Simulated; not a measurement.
# CsHgN3O6, PBE: a self-consistent calculation at fixed positions

Program: an electronic-structure code (development build), plane waves with its own PAW datasets. The cell is strained, with displaced atoms. It was generated, and needn't be a real material.

## Input

Lengths are in Å, energies in eV and positions fractional. Keys for the starting density, mixing and convergence are left out.

```yaml
crystal:
  lattice:
    - [5.259952, 0.002513, 0.006389]
    - [0.002513, 5.316178, 0.04012]
    - [0.006389, 0.04012, 5.333469]
  atoms:
    - { symbol: Cs, position: [0.987152, 0.004739, 0.986141] }
    - { symbol: Hg, position: [0.496201, 0.485057, 0.491655] }
    - { symbol: "N", position: [0.99684, 0.494028, 0.48787] }
    - { symbol: "N", position: [0.497936, 0.00547, 0.496311] }
    - { symbol: "N", position: [0.490101, 0.495014, 0.004888] }
    - { symbol: O, position: [0.013151, 0.239261, 0.492071] }
    - { symbol: O, position: [0.982273, 0.759029, 0.4928] }
    - { symbol: O, position: [0.482915, 0.005463, 0.225053] }
    - { symbol: O, position: [0.492595, 0.017433, 0.762004] }
    - { symbol: O, position: [0.245094, 0.518838, 0.989259] }
    - { symbol: O, position: [0.751537, 0.509938, 0.998379] }
kpoints:
  mp_grid: { grid: [4, 4, 4], shift: [0.5, 0.5, 0.0] }
magnetization:
  spin_polarized: false
scf:
  occupations: { method: fermi_dirac }
  lower_state_search: "off"
hamiltonian:
  pseudopotentials: { kind: paw }
  xc: pbe
basis:
  ecutwfc: 420
```

## Result

- Free energy: -24017.8850 eV per cell, -2183.4441 eV per atom (its zero depends on the PAW datasets)
- Energy extrapolated to zero smearing: -24017.6691 eV per cell
- Valence electrons: 80
- k-points at the start of the run: 32
- Spin: not polarised

Electrons near each atom are the smooth valence density's integral over a sphere (radii in Å: Cs 1.40, Hg 1.40, N 1.02, O 0.95). The spheres may overlap, only waves up to 11 Å⁻¹ are summed, and the values aren't ionic charges.

| Atom | Electrons |
|---|---|
| Cs 1 | 6.75 |
| Hg 2 | 18.52 |
| N 3 | 5.17 |
| N 4 | 4.96 |
| N 5 | 5.39 |
| O 6 | 5.64 |
| O 7 | 5.55 |
| O 8 | 5.51 |
| O 9 | 5.56 |
| O 10 | 5.74 |
| O 11 | 5.61 |

Long-wave Fourier components of the smooth valence density, as its integral over the cell times exp(-iG·r), in electrons:

| h k l | d, Å | Re | Im |
|---|---|---|---|
| 0 0 1 | 5.333 | -13.8 | -0.98 |
| 0 1 0 | 5.316 | -14.1 | -2.00 |
| 1 0 0 | 5.260 | -14.8 | -0.77 |
| 0 1 1 | 3.794 | 6.46 | 3.22 |
| 1 0 1 | 3.749 | 4.74 | 0.79 |
| 1 1 0 | 3.741 | 5.21 | 2.13 |
| 1 0 -1 | 3.740 | 4.84 | -0.37 |
| 1 -1 0 | 3.737 | 6.69 | -2.07 |
| 0 1 -1 | 3.737 | 5.92 | 1.02 |
| 1 1 1 | 3.080 | -1.59 | -1.15 |
| 1 -1 -1 | 3.073 | -2.79 | 1.44 |
| 1 -1 1 | 3.048 | -3.28 | 0.76 |
| 1 1 -1 | 3.045 | -0.05 | -0.75 |
| 0 0 2 | 2.667 | 29.5 | 2.66 |

This state isn't known to be the ground state.
